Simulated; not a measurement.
# I2Te2Bi2, PBE: a self-consistent calculation at fixed positions

Program: an electronic-structure code (development build), plane waves with its own PAW datasets. The cell is a crystal's, with a point defect. It was generated, and needn't be a real material.

## Input

Lengths are in Å, energies in eV and positions fractional. Keys for the starting density, mixing and convergence are left out.

```yaml
crystal:
  lattice:
    - [6.627322, 3.698431, 0.188234]
    - [-2.244879, 3.760389, -0.056803]
    - [4.628787, -0.022886, 6.958228]
  atoms:
    - { symbol: I, position: [0.11028, 0.224998, 0.387557] }
    - { symbol: Te, position: [0.617131, 0.768906, 0.411139] }
    - { symbol: I, position: [0.279771, 0.392368, 0.757164] }
    - { symbol: Te, position: [0.782306, 0.963665, 0.742635] }
    - { symbol: Bi, position: [0.007719, 0.993994, 0.960528] }
    - { symbol: Bi, position: [0.493825, 0.420278, 0.982431] }
kpoints:
  mp_grid: { grid: [3, 4, 3], shift: [0.0, 0.5, 0.0] }
magnetization:
  spin_polarized: false
scf:
  occupations: { method: fermi_dirac }
  lower_state_search: "off"
hamiltonian:
  pseudopotentials: { kind: paw }
  xc: pbe
basis:
  ecutwfc: 420
```

## Result

- Free energy: -53776.5329 eV per cell, -8962.7555 eV per atom (its zero depends on the PAW datasets)
- Energy extrapolated to zero smearing: -53776.4721 eV per cell
- Valence electrons: 96
- k-points at the start of the run: 18
- Spin: not polarised

Electrons near each atom are the smooth valence density's integral over a sphere (radii in Å: I 1.40, Te 1.40, Bi 1.40). The spheres may overlap, only waves up to 11 Å⁻¹ are summed, and the values aren't ionic charges.

| Atom | Electrons |
|---|---|
| I 1 | 15.03 |
| Te 2 | 13.93 |
| I 3 | 15.09 |
| Te 4 | 14.15 |
| Bi 5 | 12.74 |
| Bi 6 | 12.84 |

Long-wave Fourier components of the smooth valence density, as its integral over the cell times exp(-iG·r), in electrons:

| h k l | d, Å | Re | Im |
|---|---|---|---|
| 0 0 1 | 6.828 | 1.59 | 16.2 |
| 1 0 1 | 6.770 | -0.66 | -3.31 |
| 1 0 0 | 6.493 | 1.16 | -2.17 |
| 0 1 -1 | 4.198 | -6.40 | -6.61 |
| 0 1 0 | 4.138 | 6.26 | -10.5 |
| 1 0 2 | 3.990 | 0.00 | 6.04 |
| 1 -1 1 | 3.837 | -1.39 | -11.2 |
| 1 0 -1 | 3.820 | -0.39 | -2.05 |
| 2 0 1 | 3.790 | -5.80 | -1.72 |
| 1 1 0 | 3.745 | -2.46 | 8.76 |
| 1 -1 2 | 3.414 | -6.70 | 3.80 |
| 0 0 2 | 3.414 | 1.36 | 26.8 |
| 2 0 2 | 3.385 | 57.0 | -5.42 |
| 1 1 1 | 3.287 | -3.55 | 22.2 |

This state isn't known to be the ground state.
